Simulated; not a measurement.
# Na3F6PH4Pt, revPBE: a self-consistent calculation at fixed positions

Program: an electronic-structure code (development build), plane waves with its own PAW datasets. The cell is a stack of two films. It was generated, and needn't be a real material.

## Input

Lengths are in Å, energies in eV and positions fractional. Keys for the starting density, mixing and convergence are left out.

```yaml
crystal:
  lattice:
    - [5.150699, -0.075098, 0.040802]
    - [-2.527395, 4.477485, -0.084654]
    - [0.072382, -0.131639, 9.15507]
  atoms:
    - { symbol: Na, position: [0.507707, 0.1394, 0.309705] }
    - { symbol: F, position: [0.699907, 0.944529, 0.159534] }
    - { symbol: F, position: [0.130959, 0.97907, 0.150948] }
    - { symbol: F, position: [0.322272, 0.338129, 0.446595] }
    - { symbol: F, position: [0.903226, 0.361319, 0.434138] }
    - { symbol: F, position: [0.323, 0.76359, 0.44766] }
    - { symbol: F, position: [0.700094, 0.552483, 0.151881] }
    - { symbol: P, position: [0.841508, 0.806114, 0.045353] }
    - { symbol: H, position: [0.343089, 0.81783, 0.828674] }
    - { symbol: H, position: [0.904658, 0.398386, 0.848643] }
    - { symbol: H, position: [0.061311, 0.228475, 0.64898] }
    - { symbol: H, position: [0.482524, 0.638267, 0.659159] }
    - { symbol: Pt, position: [0.177981, 0.517011, 0.753319] }
    - { symbol: Na, position: [0.520617, 0.173837, 0.653911] }
    - { symbol: Na, position: [0.840542, 0.821746, 0.855156] }
kpoints:
  mp_grid: { grid: [4, 4, 2], shift: [0.5, 0.5, 0.5] }
magnetization:
  spin_polarized: false
scf:
  occupations: { method: fermi_dirac }
  lower_state_search: "off"
hamiltonian:
  pseudopotentials: { kind: paw }
  xc: revpbe
basis:
  ecutwfc: 420
```

## Result

- Free energy: -22670.0040 eV per cell, -1511.3336 eV per atom (its zero depends on the PAW datasets)
- Energy extrapolated to zero smearing: -22669.8309 eV per cell
- Valence electrons: 96
- k-points at the start of the run: 16
- Spin: not polarised

Electrons near each atom are the smooth valence density's integral over a sphere (radii in Å: Na 1.40, F 0.96, P 1.39, H 0.66, Pt 1.40). The spheres may overlap, only waves up to 11 Å⁻¹ are summed, and the values aren't ionic charges.

| Atom | Electrons |
|---|---|
| Na 1 | 8.67 |
| F 2 | 6.84 |
| F 3 | 6.82 |
| F 4 | 6.52 |
| F 5 | 6.51 |
| F 6 | 6.51 |
| F 7 | 6.90 |
| P 8 | 8.74 |
| H 9 | 0.82 |
| H 10 | 0.81 |
| H 11 | 0.71 |
| H 12 | 0.70 |
| Pt 13 | 17.64 |
| Na 14 | 8.25 |
| Na 15 | 9.12 |

Long-wave Fourier components of the smooth valence density, as its integral over the cell times exp(-iG·r), in electrons:

| h k l | d, Å | Re | Im |
|---|---|---|---|
| 0 0 1 | 9.151 | -6.17 | 0.66 |
| 0 0 2 | 4.576 | -15.8 | -0.32 |
| 1 -1 0 | 4.462 | -5.66 | 1.09 |
| 1 0 0 | 4.449 | -3.07 | -3.71 |
| 0 1 0 | 4.439 | -2.89 | -0.43 |
| 1 -1 1 | 4.056 | 5.28 | -8.01 |
| 0 1 -1 | 4.040 | 11.9 | 34.5 |
| 1 0 -1 | 4.002 | 0.10 | 7.04 |
| 1 0 1 | 4.000 | 23.3 | 25.1 |
| 1 -1 -1 | 3.967 | 32.1 | 2.67 |
| 0 1 1 | 3.950 | 4.53 | 2.79 |
| 1 -1 2 | 3.240 | -1.30 | -7.56 |
| 0 1 -2 | 3.233 | 1.34 | 7.96 |
| 1 0 -2 | 3.191 | -4.09 | -3.66 |

This state isn't known to be the ground state.
